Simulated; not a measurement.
# AlPd, a composed functional: a self-consistent calculation at fixed positions

Program: an electronic-structure code (development build), plane waves with its own PAW datasets. The cell is a known structure type with other elements put in, at an estimated volume. It was generated, and needn't be a real material.

## Input

Lengths are in Å, energies in eV and positions fractional. Keys for the starting density, mixing and convergence are left out.

```yaml
crystal:
  lattice:
    - [0.0, 2.64050496, 2.64050496]
    - [2.64050496, 0.0, 2.64050496]
    - [2.64050496, 2.64050496, 0.0]
  atoms:
    - { symbol: Al, position: [0.0, 0.0, 0.0] }
    - { symbol: Pd, position: [0.25, 0.25, 0.25] }
kpoints:
  mp_grid: { grid: [6, 6, 6], shift: [0.0, 0.0, 0.0] }
magnetization:
  spin_polarized: false
scf:
  occupations: { method: fermi_dirac }
  lower_state_search: "off"
hamiltonian:
  pseudopotentials: { kind: paw }
  xc: { exchange: rpbe, correlation: pbe }
basis:
  ecutwfc: 420
```

## Result

- Free energy: -7520.7772 eV per cell, -3760.3886 eV per atom (its zero depends on the PAW datasets)
- Energy extrapolated to zero smearing: -7520.7603 eV per cell
- Valence electrons: 21
- k-points at the start of the run: 16
- Spin: not polarised

Electrons near each atom are the smooth valence density's integral over a sphere (radii in Å: Al 1.40, Pd 1.40). The spheres may overlap, only waves up to 11 Å⁻¹ are summed, and the values aren't ionic charges.

| Atom | Electrons |
|---|---|
| Al 1 | 2.76 |
| Pd 2 | 17.64 |

Long-wave Fourier components of the smooth valence density, as its integral over the cell times exp(-iG·r), in electrons:

| h k l | d, Å | Re | Im |
|---|---|---|---|
| 0 0 1 | 3.049 | 0.51 | -11.8 |
| 0 1 0 | 3.049 | 0.51 | -11.8 |
| 1 0 0 | 3.049 | 0.51 | -11.8 |
| 1 1 1 | 3.049 | 0.51 | 11.8 |
| 0 1 1 | 2.640 | -10.2 | 0.00 |
| 1 0 1 | 2.640 | -10.2 | 0.00 |
| 1 1 0 | 2.640 | -10.2 | 0.00 |
| 0 1 -1 | 1.867 | 6.51 | 0.00 |
| 1 0 -1 | 1.867 | 6.51 | 0.00 |
| 1 1 2 | 1.867 | 6.51 | 0.00 |
| 1 2 1 | 1.867 | 6.51 | 0.00 |
| 1 -1 0 | 1.867 | 6.51 | 0.00 |
| 2 1 1 | 1.867 | 6.51 | 0.00 |
| 0 1 2 | 1.592 | -0.18 | 4.83 |

This state isn't known to be the ground state.
